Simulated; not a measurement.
# ErFeGa3, a composed functional: a self-consistent calculation at fixed positions

Program: an electronic-structure code (development build), plane waves with its own PAW datasets. The cell is a known structure type with other elements put in, at an estimated volume. It was generated, and needn't be a real material.

## Input

Lengths are in Å, energies in eV and positions fractional. Keys for the starting density, mixing and convergence are left out.

```yaml
crystal:
  lattice:
    - [0.0, 4.133408, 0.0]
    - [4.133408, 0.0, 0.0]
    - [2.066704, 2.066704, -5.076988]
  atoms:
    - { symbol: Er, position: [0.1365, 0.1365, 0.727], spin: 3.0 }
    - { symbol: Fe, position: [0.5221, 0.5221, 0.9558], spin: 4.0 }
    - { symbol: Ga, position: [0.8858, 0.3858, 0.2284] }
    - { symbol: Ga, position: [0.3858, 0.8858, 0.2284] }
    - { symbol: Ga, position: [0.7504, 0.7504, 0.4992] }
kpoints:
  mp_grid: { grid: [3, 3, 2], shift: [0, 0, 0] }
magnetization:
  spin_polarized: true
scf:
  occupations: { method: gaussian, width: 0.2614 }
hamiltonian:
  pseudopotentials: { kind: paw }
  xc:
    exchange: pbe
    correlation: pbe
    exx: { coeff: 0.128, omega: 0.312 }
basis:
  ecutwfc: 420
```

## Result

The hybrid ran on the mesh above. Its free energy and density were then corrected to a 5×5×4 mesh, by adding the change that a PBE run showed between the two meshes.

- Free energy: -27917.5175 eV per cell, -5583.5035 eV per atom (its zero depends on the PAW datasets)
- Valence electrons: 77
- Spin: collinear
- Total spin moment of the cell: about 4.7 μB

Electrons near each atom are the smooth valence density's integral over a sphere (radii in Å: Er 1.40, Fe 1.40, Ga 1.40). The spheres may overlap, only waves up to 11 Å⁻¹ are summed, and the values aren't ionic charges. The spin moments are the program's own, from other spheres that don't overlap.

| Atom | Electrons | Spin moment, μB |
|---|---|---|
| Er 1 | 19.91 | 2.82 |
| Fe 2 | 15.74 | 2.50 |
| Ga 3 | 12.26 | -0.02 |
| Ga 4 | 12.27 | -0.03 |
| Ga 5 | 12.46 | -0.01 |

Long-wave Fourier components of the smooth valence density, as its integral over the cell times exp(-iG·r), in electrons:

| h k l | d, Å | Re | Im |
|---|---|---|---|
| 0 0 1 | 5.077 | 2.70 | -0.14 |
| 0 1 0 | 3.828 | -1.98 | -0.43 |
| 0 1 1 | 3.828 | -2.00 | 0.43 |
| 1 0 0 | 3.828 | -2.00 | -0.46 |
| 1 0 1 | 3.828 | -1.97 | 0.41 |
| 1 1 1 | 2.923 | 16.4 | 0.00 |
| 1 -1 0 | 2.923 | 16.3 | 0.00 |
| 0 1 2 | 2.619 | -20.6 | 11.2 |
| 0 1 -1 | 2.619 | -20.6 | -11.2 |
| 1 0 2 | 2.619 | -20.6 | 11.2 |
| 1 0 -1 | 2.619 | -20.7 | -11.2 |
| 0 0 2 | 2.538 | -11.1 | -2.56 |
| 1 1 0 | 2.533 | -2.44 | -31.6 |
| 1 1 2 | 2.533 | -2.44 | 31.6 |

This state isn't known to be the ground state. An open f shell has many self-consistent states, and a run often ends in a higher one.
